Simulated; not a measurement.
# Mo6S8, r2SCAN: a self-consistent calculation at fixed positions

Program: an electronic-structure code (development build), plane waves with its own PAW datasets. The cell is strained, with displaced atoms. It was generated, and needn't be a real material.

## Input

Lengths are in Å, energies in eV and positions fractional. Keys for the starting density, mixing and convergence are left out.

```yaml
crystal:
  lattice:
    - [4.72255, 2.670353, 3.705019]
    - [-4.788754, 2.697958, 3.768777]
    - [-0.009196, -5.403424, 3.762611]
  atoms:
    - { symbol: Mo, position: [0.20436, 0.416207, 0.555884] }
    - { symbol: Mo, position: [0.547377, 0.216011, 0.398175] }
    - { symbol: Mo, position: [0.395381, 0.549107, 0.21442] }
    - { symbol: Mo, position: [0.799361, 0.592395, 0.442177] }
    - { symbol: Mo, position: [0.44727, 0.798786, 0.59451] }
    - { symbol: Mo, position: [0.597052, 0.439514, 0.793889] }
    - { symbol: S, position: [0.215904, 0.216245, 0.23006] }
    - { symbol: S, position: [0.768728, 0.777543, 0.78084] }
    - { symbol: S, position: [0.382141, 0.13826, 0.737508] }
    - { symbol: S, position: [0.741506, 0.383401, 0.14475] }
    - { symbol: S, position: [0.126573, 0.748985, 0.383643] }
    - { symbol: S, position: [0.604712, 0.867787, 0.264828] }
    - { symbol: S, position: [0.269938, 0.61079, 0.873835] }
    - { symbol: S, position: [0.872343, 0.264462, 0.603252] }
kpoints:
  mp_grid: { grid: [3, 3, 3], shift: [0.0, 0.0, 0.5] }
magnetization:
  spin_polarized: false
scf:
  occupations: { method: fermi_dirac }
  lower_state_search: "off"
hamiltonian:
  pseudopotentials: { kind: paw }
  xc: r2scan
basis:
  ecutwfc: 500
```

## Result

- Free energy: -37061.9149 eV per cell, -2647.2796 eV per atom (its zero depends on the PAW datasets)
- Energy extrapolated to zero smearing: -37061.7804 eV per cell
- Valence electrons: 132
- k-points at the start of the run: 14
- Spin: not polarised

Electrons near each atom are the smooth valence density's integral over a sphere (radii in Å: Mo 1.40, S 1.32). The spheres may overlap, only waves up to 11 Å⁻¹ are summed, and the values aren't ionic charges.

| Atom | Electrons |
|---|---|
| Mo 1 | 12.72 |
| Mo 2 | 12.75 |
| Mo 3 | 12.70 |
| Mo 4 | 12.70 |
| Mo 5 | 12.66 |
| Mo 6 | 12.63 |
| S 7 | 5.37 |
| S 8 | 5.35 |
| S 9 | 5.45 |
| S 10 | 5.51 |
| S 11 | 5.46 |
| S 12 | 5.44 |
| S 13 | 5.49 |
| S 14 | 5.49 |

Long-wave Fourier components of the smooth valence density, as its integral over the cell times exp(-iG·r), in electrons:

| h k l | d, Å | Re | Im |
|---|---|---|---|
| 0 1 0 | 6.661 | -36.8 | -0.76 |
| 0 0 1 | 6.584 | -36.9 | -1.49 |
| 1 0 0 | 6.566 | -35.3 | -1.12 |
| 1 -1 0 | 4.755 | 3.00 | -0.57 |
| 0 1 -1 | 4.702 | 5.42 | -0.71 |
| 1 0 -1 | 4.678 | 4.01 | 0.87 |
| 0 1 1 | 4.663 | 1.78 | 0.30 |
| 1 0 1 | 4.620 | 0.48 | 0.02 |
| 1 1 0 | 4.600 | 1.09 | 0.77 |
| 1 -1 -1 | 3.861 | 9.80 | 0.19 |
| 1 -1 1 | 3.849 | 8.14 | 0.31 |
| 1 1 -1 | 3.797 | 8.10 | 0.80 |
| 1 1 1 | 3.745 | 23.5 | -0.15 |
| 0 2 0 | 3.330 | -5.54 | 2.27 |

This state isn't known to be the ground state.
